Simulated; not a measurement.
# Ni2F6, a composed functional: a self-consistent calculation at fixed positions

Program: an electronic-structure code (development build), plane waves with its own PAW datasets. The cell is a known structure type with other elements put in, at an estimated volume. It was generated, and needn't be a real material.

## Input

Lengths are in Å, energies in eV and positions fractional. Keys for the starting density, mixing and convergence are left out.

```yaml
crystal:
  lattice:
    - [4.57877571, 0.0, 0.0]
    - [-2.28938835, 3.96533759, 0.0]
    - [-2.28938835, 1.3217762, 4.33441685]
  atoms:
    - { symbol: Ni, position: [0.0, 0.0, 0.0] }
    - { symbol: Ni, position: [0.5, 0.5, 0.5] }
    - { symbol: F, position: [0.91, 0.75, 0.75] }
    - { symbol: F, position: [0.25, 0.41, 0.75] }
    - { symbol: F, position: [0.59, 0.09, 0.75] }
    - { symbol: F, position: [0.09, 0.25, 0.25] }
    - { symbol: F, position: [0.75, 0.59, 0.25] }
    - { symbol: F, position: [0.41, 0.91, 0.25] }
kpoints:
  mp_grid: { grid: [5, 5, 4], shift: [0.0, 0.0, 0.0] }
magnetization:
  spin_polarized: false
scf:
  occupations: { method: fermi_dirac }
  lower_state_search: "off"
hamiltonian:
  pseudopotentials: { kind: paw }
  xc: { exchange: { b88: 0.39, rpw86: 0.61 }, correlation: pbesol }
basis:
  ecutwfc: 420
```

## Result

- Free energy: -16613.0313 eV per cell, -2076.6289 eV per atom (its zero depends on the PAW datasets)
- Energy extrapolated to zero smearing: -16612.9373 eV per cell
- Valence electrons: 78
- k-points at the start of the run: 33
- Spin: not polarised

Electrons near each atom are the smooth valence density's integral over a sphere (radii in Å: Ni 1.38, F 0.96). The spheres may overlap, only waves up to 11 Å⁻¹ are summed, and the values aren't ionic charges.

| Atom | Electrons |
|---|---|
| Ni 1 | 18.68 |
| Ni 2 | 18.68 |
| F 3 | 6.70 |
| F 4 | 6.70 |
| F 5 | 6.70 |
| F 6 | 6.70 |
| F 7 | 6.70 |
| F 8 | 6.70 |

Long-wave Fourier components of the smooth valence density, as its integral over the cell times exp(-iG·r), in electrons:

| h k l | d, Å | Re | Im |
|---|---|---|---|
| 0 1 1 | 3.385 | 28.7 | 0.00 |
| 1 0 -1 | 3.385 | 28.7 | 0.00 |
| 1 -1 0 | 3.385 | 28.7 | 0.00 |
| 1 -1 -2 | 2.514 | 23.6 | 0.00 |
| 0 1 -1 | 2.514 | 23.6 | 0.00 |
| 1 0 1 | 2.514 | 23.6 | 0.00 |
| 1 1 0 | 2.289 | 9.52 | 0.00 |
| 1 -2 -1 | 2.289 | 9.52 | 0.00 |
| 2 -1 -1 | 2.289 | 9.52 | 0.00 |
| 0 0 2 | 2.167 | -3.59 | 0.00 |
| 1 1 -1 | 2.024 | 20.9 | 0.00 |
| 1 -2 0 | 2.024 | -20.9 | 0.00 |
| 1 -2 -2 | 2.024 | 20.9 | 0.00 |
| 2 -1 -2 | 2.024 | -20.9 | 0.00 |

This state isn't known to be the ground state.
